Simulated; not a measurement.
# Co5Dy, PBE +U: a self-consistent calculation at fixed positions

Program: an electronic-structure code (development build), plane waves with its own PAW datasets. The cell matches entry 1525429 of the Crystallography Open Database, at 1.034 times its volume per atom.

## Input

Lengths are in Å, energies in eV and positions fractional. Keys for the starting density, mixing and convergence are left out.

```yaml
crystal:
  lattice:
    - [4.95257683, 0.0, 0.0]
    - [-2.47628841, 4.28906098, 0.0]
    - [0.0, 0.0, 4.05247607]
  atoms:
    - { symbol: Co, position: [0.5, 0.0, 0.5], spin: 3.0 }
    - { symbol: Co, position: [0.5, 0.5, 0.5], spin: -3.0 }
    - { symbol: Co, position: [0.0, 0.5, 0.5], spin: 3.0 }
    - { symbol: Co, position: [0.3333, 0.6667, 0.0], spin: -3.0 }
    - { symbol: Co, position: [0.6666, 0.3333, 0.0], spin: 3.0 }
    - { symbol: Dy, position: [0.0, 0.0, 0.0], spin: -5.0 }
kpoints:
  mp_grid: { grid: [4, 4, 5], shift: [0.0, 0.0, 0.5] }
magnetization:
  spin_polarized: true
scf:
  occupations: { method: fermi_dirac, width: 0.073 }
hamiltonian:
  pseudopotentials: { kind: paw }
  xc: pbe
  hubbard:
    projectors: all-electron-ortho-atomic
    sites:
      - { species: Co, l: d, u_eff: 3.12 }
      - { species: Dy, l: f, u_eff: 2.7 }
basis:
  ecutwfc: 420
```

## Result

- Free energy: -36226.4329 eV per cell, -6037.7388 eV per atom (its zero depends on the PAW datasets)
- Energy extrapolated to zero smearing: -36226.3945 eV per cell
- Valence electrons: 105
- k-points at the start of the run: 42 (the crystal's symmetry wasn't imposed)
- Spin: collinear
- Total spin moment of the cell: about 3.0 μB

Electrons near each atom are the smooth valence density's integral over a sphere (radii in Å: Co 1.39, Dy 1.40). The spheres may overlap, only waves up to 11 Å⁻¹ are summed, and the values aren't ionic charges. The spin moments are the program's own, from other spheres that don't overlap.

| Atom | Electrons | Spin moment, μB |
|---|---|---|
| Co 1 | 16.88 | 1.76 |
| Co 2 | 16.86 | 1.80 |
| Co 3 | 16.88 | 1.76 |
| Co 4 | 16.81 | 1.75 |
| Co 5 | 16.81 | 1.75 |
| Dy 6 | 17.75 | -5.19 |

Long-wave Fourier components of the smooth valence density, as its integral over the cell times exp(-iG·r), in electrons:

| h k l | d, Å | Re | Im |
|---|---|---|---|
| 0 1 0 | 4.289 | -13.6 | 0.00 |
| 1 0 0 | 4.289 | -13.7 | 0.00 |
| 1 -1 0 | 4.289 | -13.7 | 0.00 |
| 0 0 1 | 4.053 | 0.80 | 0.00 |
| 0 1 1 | 2.946 | 12.3 | 0.00 |
| 0 1 -1 | 2.946 | 12.3 | 0.00 |
| 1 0 1 | 2.946 | 12.3 | 0.00 |
| 1 0 -1 | 2.946 | 12.3 | 0.00 |
| 1 -1 1 | 2.946 | 12.4 | 0.00 |
| 1 -1 -1 | 2.946 | 12.4 | 0.00 |
| 1 1 0 | 2.476 | 21.9 | 0.01 |
| 1 -2 0 | 2.476 | 21.9 | 0.01 |
| 2 -1 0 | 2.476 | 21.9 | 0.01 |
| 0 2 0 | 2.144 | 29.4 | 0.00 |

A later search on this cell and these settings reached a lower state, so the state above isn't the ground state. An open f shell has many self-consistent states, and a run often ends in a higher one.
